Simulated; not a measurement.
# Ta3O6Co3, a composed functional: a self-consistent calculation at fixed positions

Program: an electronic-structure code (development build), plane waves with its own PAW datasets. The cell is a known structure type with other elements put in, at an estimated volume. It was generated, and needn't be a real material.

## Input

Lengths are in Å, energies in eV and positions fractional. Keys for the starting density, mixing and convergence are left out.

```yaml
crystal:
  lattice:
    - [5.081579, 0.0, 0.0]
    - [-2.540789, 4.40078, 0.0]
    - [0.0, 0.0, 5.813685]
  atoms:
    - { symbol: Ta, position: [0.347, 0.0, 0.3333] }
    - { symbol: Ta, position: [0.0, 0.347, 0.66663] }
    - { symbol: Ta, position: [0.653, 0.653, 0.99997] }
    - { symbol: O, position: [0.698, 0.118, 0.04] }
    - { symbol: O, position: [0.882, 0.58, 0.37333] }
    - { symbol: O, position: [0.42, 0.302, 0.70667] }
    - { symbol: O, position: [0.118, 0.698, 0.96] }
    - { symbol: O, position: [0.58, 0.882, 0.62667] }
    - { symbol: O, position: [0.302, 0.42, 0.29333] }
    - { symbol: Co, position: [0.418, 0.0, 0.8333] }
    - { symbol: Co, position: [0.0, 0.418, 0.16663] }
    - { symbol: Co, position: [0.582, 0.582, 0.49997] }
kpoints:
  mp_grid: { grid: [4, 4, 3], shift: [0.0, 0.0, 0.0] }
magnetization:
  spin_polarized: false
scf:
  occupations: { method: methfessel_paxton, width: 0.0138 }
  lower_state_search: "off"
hamiltonian:
  pseudopotentials: { kind: paw }
  xc: { exchange: r2scan, correlation: pbesol }
total_charge: 2
basis:
  ecutwfc: 500
```

## Result

- Free energy: -48715.1941 eV per cell, -4059.5995 eV per atom (its zero depends on the PAW datasets)
- Energy extrapolated to zero smearing: -48715.1939 eV per cell
- Valence electrons: 124
- k-points at the start of the run: 10
- Spin: not polarised

Electrons near each atom are the smooth valence density's integral over a sphere (radii in Å: Ta 1.40, O 0.95, Co 1.39). The spheres may overlap, only waves up to 11 Å⁻¹ are summed, and the values aren't ionic charges.

| Atom | Electrons |
|---|---|
| Ta 1 | 10.75 |
| Ta 2 | 10.75 |
| Ta 3 | 10.75 |
| O 4 | 5.90 |
| O 5 | 5.90 |
| O 6 | 5.90 |
| O 7 | 5.90 |
| O 8 | 5.90 |
| O 9 | 5.90 |
| Co 10 | 19.40 |
| Co 11 | 19.40 |
| Co 12 | 19.40 |

Long-wave Fourier components of the smooth valence density, as its integral over the cell times exp(-iG·r), in electrons:

| h k l | d, Å | Re | Im |
|---|---|---|---|
| 0 1 0 | 4.401 | -16.8 | 0.00 |
| 1 0 0 | 4.401 | -16.8 | 0.00 |
| 1 -1 0 | 4.401 | -16.8 | 0.00 |
| 0 1 1 | 3.509 | 9.73 | 16.9 |
| 0 1 -1 | 3.509 | 11.4 | -19.8 |
| 1 0 1 | 3.509 | 11.4 | -19.8 |
| 1 0 -1 | 3.509 | 9.73 | 16.9 |
| 1 -1 1 | 3.509 | -19.5 | 0.00 |
| 1 -1 -1 | 3.509 | -22.9 | 0.00 |
| 1 1 0 | 2.541 | -27.7 | -21.4 |
| 1 -2 0 | 2.541 | -27.7 | -21.4 |
| 2 -1 0 | 2.541 | -27.7 | 21.4 |
| 0 1 2 | 2.425 | -20.4 | 35.2 |
| 0 1 -2 | 2.425 | 2.32 | 4.02 |

This state isn't known to be the ground state.
